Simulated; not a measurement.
# I4As3K, a composed functional: a self-consistent calculation at fixed positions

Program: an electronic-structure code (development build), plane waves with its own PAW datasets. The cell is a known structure type with other elements put in, at an estimated volume, with no exact symmetry. It was generated, and needn't be a real material.

## Input

Lengths are in Å, energies in eV and positions fractional. Keys for the starting density, mixing and convergence are left out.

```yaml
crystal:
  lattice:
    - [2.45351237, 4.11542792, -0.05954157]
    - [-2.48824148, 4.13547885, -0.07201936]
    - [0.04498167, -2.95363973, 13.42893165]
  atoms:
    - { symbol: I, position: [0.130899, 0.086251, 0.27156] }
    - { symbol: I, position: [0.88707, 0.953517, 0.733568] }
    - { symbol: I, position: [0.311754, 0.352612, 0.93904] }
    - { symbol: I, position: [0.697529, 0.738694, 0.119932] }
    - { symbol: As, position: [0.330414, 0.189732, 0.698798] }
    - { symbol: As, position: [0.850877, 0.74461, 0.331703] }
    - { symbol: As, position: [0.055513, 0.967525, 0.000724] }
    - { symbol: K, position: [0.534922, 0.47209, 0.483489] }
kpoints:
  mp_grid: { grid: [4, 4, 2], shift: [0.0, 0.0, 0.0] }
magnetization:
  spin_polarized: false
scf:
  occupations: { method: fermi_dirac }
  lower_state_search: "off"
hamiltonian:
  pseudopotentials: { kind: paw }
  xc:
    exchange: { pbe: { weight: 1.0, kappa: 0.743, mu: 0.145 } }
    correlation: pbesol
basis:
  ecutwfc: 420
```

## Result

- Free energy: -45800.6665 eV per cell, -5725.0833 eV per atom (its zero depends on the PAW datasets)
- Energy extrapolated to zero smearing: -45800.5677 eV per cell
- Valence electrons: 122
- k-points at the start of the run: 20
- Spin: not polarised

Electrons near each atom are the smooth valence density's integral over a sphere (radii in Å: I 1.40, As 1.40, K 1.40). The spheres may overlap, only waves up to 11 Å⁻¹ are summed, and the values aren't ionic charges.

| Atom | Electrons |
|---|---|
| I 1 | 15.03 |
| I 2 | 15.15 |
| I 3 | 15.06 |
| I 4 | 15.04 |
| As 5 | 14.01 |
| As 6 | 13.81 |
| As 7 | 13.69 |
| K 8 | 7.80 |

Long-wave Fourier components of the smooth valence density, as its integral over the cell times exp(-iG·r), in electrons:

| h k l | d, Å | Re | Im |
|---|---|---|---|
| 0 0 1 | 13.380 | 17.6 | -4.88 |
| 0 0 2 | 6.690 | -14.3 | 1.27 |
| 0 0 3 | 4.460 | 34.4 | -7.42 |
| 0 1 0 | 4.222 | 23.9 | 1.73 |
| 1 0 0 | 4.196 | 15.6 | -4.38 |
| 0 1 -1 | 4.179 | -17.0 | -2.77 |
| 1 0 -1 | 4.143 | -7.56 | 0.53 |
| 1 1 -1 | 4.115 | 24.2 | -4.51 |
| 1 1 0 | 4.015 | -12.2 | 10.3 |
| 0 1 1 | 3.889 | 28.4 | 5.49 |
| 1 0 1 | 3.877 | 19.1 | -16.9 |
| 1 1 -2 | 3.857 | 28.6 | -3.86 |
| 0 1 -2 | 3.791 | -29.1 | 8.33 |
| 1 0 -2 | 3.756 | -22.9 | -14.7 |

This state isn't known to be the ground state.
